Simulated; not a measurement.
# Te4B4O14Be, r2SCAN: a self-consistent calculation at fixed positions

Program: an electronic-structure code (development build), plane waves with its own PAW datasets. The cell is a crystal's, with a point defect. It was generated, and needn't be a real material.

## Input

Lengths are in Å, energies in eV and positions fractional. Keys for the starting density, mixing and convergence are left out.

```yaml
crystal:
  lattice:
    - [3.516518, 4.565139, -0.020886]
    - [2.499511, -4.589827, 4.783327]
    - [4.556685, -4.558203, -4.75909]
  atoms:
    - { symbol: Te, position: [0.32149, 0.8565, 0.851391] }
    - { symbol: Te, position: [0.29662, 0.337637, 0.343497] }
    - { symbol: Te, position: [0.716966, 0.657798, 0.661906] }
    - { symbol: Te, position: [0.7036, 0.148466, 0.143318] }
    - { symbol: B, position: [0.20609, 0.801666, 0.392408] }
    - { symbol: B, position: [0.217095, 0.335252, 0.911572] }
    - { symbol: B, position: [0.778163, 0.679728, 0.105166] }
    - { symbol: B, position: [0.785542, 0.189398, 0.604086] }
    - { symbol: O, position: [0.021032, 0.748561, 0.258155] }
    - { symbol: O, position: [0.00458, 0.250167, 0.728991] }
    - { symbol: O, position: [0.401553, 0.540595, 0.828689] }
    - { symbol: O, position: [0.391513, 0.056326, 0.339814] }
    - { symbol: O, position: [0.607297, 0.96772, 0.660036] }
    - { symbol: O, position: [0.605651, 0.448301, 0.169912] }
    - { symbol: O, position: [0.365863, 0.665563, 0.426817] }
    - { symbol: O, position: [0.382339, 0.151409, 0.956738] }
    - { symbol: O, position: [0.900371, 0.694861, 0.915145] }
    - { symbol: O, position: [0.919247, 0.198856, 0.391166] }
    - { symbol: O, position: [0.60431, 0.857919, 0.075293] }
    - { symbol: O, position: [0.600562, 0.333642, 0.556057] }
    - { symbol: O, position: [0.081501, 0.786872, 0.573352] }
    - { symbol: O, position: [0.07675, 0.286784, 0.09325] }
    - { symbol: Be, position: [0.822708, 0.000606, 0.882588] }
kpoints:
  mp_grid: { grid: [4, 3, 3], shift: [0.5, 0.0, 0.5] }
magnetization:
  spin_polarized: false
scf:
  occupations: { method: gaussian, width: 0.1392 }
  lower_state_search: "off"
hamiltonian:
  pseudopotentials: { kind: paw }
  xc: r2scan
total_charge: -1
basis:
  ecutwfc: 500
```

## Result

- Free energy: -36634.1975 eV per cell, -1592.7912 eV per atom (its zero depends on the PAW datasets)
- Energy extrapolated to zero smearing: -36634.1650 eV per cell
- Valence electrons: 163
- k-points at the start of the run: 18
- Spin: not polarised

Electrons near each atom are the smooth valence density's integral over a sphere (radii in Å: Te 1.40, B 1.15, O 0.95, Be 1.31). The spheres may overlap, only waves up to 11 Å⁻¹ are summed, and the values aren't ionic charges.

| Atom | Electrons |
|---|---|
| Te 1 | 13.83 |
| Te 2 | 13.79 |
| Te 3 | 13.78 |
| Te 4 | 13.97 |
| B 5 | 3.84 |
| B 6 | 2.77 |
| B 7 | 2.69 |
| B 8 | 3.24 |
| O 9 | 5.78 |
| O 10 | 5.71 |
| O 11 | 5.68 |
| O 12 | 5.60 |
| O 13 | 5.67 |
| O 14 | 5.66 |
| O 15 | 5.70 |
| O 16 | 5.61 |
| O 17 | 5.63 |
| O 18 | 5.62 |
| O 19 | 5.66 |
| O 20 | 5.62 |
| O 21 | 5.65 |
| O 22 | 5.70 |
| Be 23 | 1.60 |

Long-wave Fourier components of the smooth valence density, as its integral over the cell times exp(-iG·r), in electrons:

| h k l | d, Å | Re | Im |
|---|---|---|---|
| 0 0 1 | 7.886 | 1.56 | -1.80 |
| 0 1 0 | 6.686 | 3.71 | -1.77 |
| 0 1 1 | 5.509 | -18.3 | -0.82 |
| 1 0 0 | 5.488 | -17.6 | 0.60 |
| 1 -1 0 | 5.011 | -1.92 | 0.20 |
| 0 1 -1 | 4.770 | 37.3 | -0.16 |
| 1 0 -1 | 4.624 | 0.66 | 3.68 |
| 1 -1 -1 | 4.569 | -10.1 | 1.50 |
| 1 0 1 | 4.394 | -6.54 | 1.38 |
| 1 -1 1 | 3.956 | -5.49 | 3.07 |
| 0 0 2 | 3.943 | -10.2 | -0.06 |
| 1 1 0 | 3.745 | -2.66 | 1.18 |
| 0 1 2 | 3.635 | -0.21 | -1.21 |
| 1 1 1 | 3.442 | 10.5 | -5.50 |

This state isn't known to be the ground state.
